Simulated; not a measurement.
# Sn6PdAu, a composed functional: a self-consistent calculation at fixed positions

Program: an electronic-structure code (development build), plane waves with its own PAW datasets. The cell is a crystal's, with a point defect. It was generated, and needn't be a real material.

## Input

Lengths are in Å, energies in eV and positions fractional. Keys for the starting density, mixing and convergence are left out.

```yaml
crystal:
  lattice:
    - [-3.578175, 0.012442, 3.617718]
    - [3.570576, 0.00109, 3.610119]
    - [-0.011352, 7.143369, 0.013532]
  atoms:
    - { symbol: Sn, position: [0.987869, 0.98227, 0.032351] }
    - { symbol: Sn, position: [0.467116, 0.519619, 0.501159] }
    - { symbol: Sn, position: [0.014602, 0.495204, 0.239257] }
    - { symbol: Sn, position: [0.479512, 0.010616, 0.708551] }
    - { symbol: Sn, position: [0.956588, 0.528706, 0.664461] }
    - { symbol: Sn, position: [0.541124, 0.949772, 0.226558] }
    - { symbol: Pd, position: [0.080019, 0.959765, 0.473986] }
    - { symbol: Au, position: [0.506989, 0.490454, 0.982479] }
kpoints:
  mp_grid: { grid: [4, 4, 3], shift: [0.0, 0.5, 0.5] }
magnetization:
  spin_polarized: false
scf:
  occupations: { method: gaussian, width: 0.0247 }
  lower_state_search: "off"
hamiltonian:
  pseudopotentials: { kind: paw }
  xc: { exchange: b88, correlation: pbe }
basis:
  ecutwfc: 420
```

## Result

- Free energy: -56444.7538 eV per cell, -7055.5942 eV per atom (its zero depends on the PAW datasets)
- Energy extrapolated to zero smearing: -56444.7530 eV per cell
- Valence electrons: 121
- k-points at the start of the run: 24
- Spin: not polarised

Electrons near each atom are the smooth valence density's integral over a sphere (radii in Å: Sn 1.40, Pd 1.40, Au 1.40). The spheres may overlap, only waves up to 11 Å⁻¹ are summed, and the values aren't ionic charges.

| Atom | Electrons |
|---|---|
| Sn 1 | 12.27 |
| Sn 2 | 12.41 |
| Sn 3 | 12.27 |
| Sn 4 | 12.22 |
| Sn 5 | 12.29 |
| Sn 6 | 12.28 |
| Pd 7 | 17.31 |
| Au 8 | 17.74 |

Long-wave Fourier components of the smooth valence density, as its integral over the cell times exp(-iG·r), in electrons:

| h k l | d, Å | Re | Im |
|---|---|---|---|
| 0 0 1 | 7.143 | -6.28 | -5.21 |
| 1 0 0 | 5.088 | -2.22 | -4.72 |
| 0 1 0 | 5.077 | -1.45 | 9.91 |
| 1 0 1 | 4.154 | -10.5 | 2.05 |
| 0 1 1 | 4.139 | -1.97 | -9.00 |
| 0 1 -1 | 4.138 | -7.59 | -0.69 |
| 1 0 -1 | 4.135 | -9.53 | 16.9 |
| 1 1 0 | 3.614 | 7.51 | -1.91 |
| 1 -1 0 | 3.574 | 6.50 | -7.42 |
| 0 0 2 | 3.572 | 12.8 | -13.5 |
| 1 1 1 | 3.230 | 6.12 | 3.79 |
| 1 1 -1 | 3.220 | 4.00 | 5.38 |
| 1 -1 1 | 3.201 | 17.3 | 6.20 |
| 1 -1 -1 | 3.192 | -0.96 | 7.98 |

This state isn't known to be the ground state.
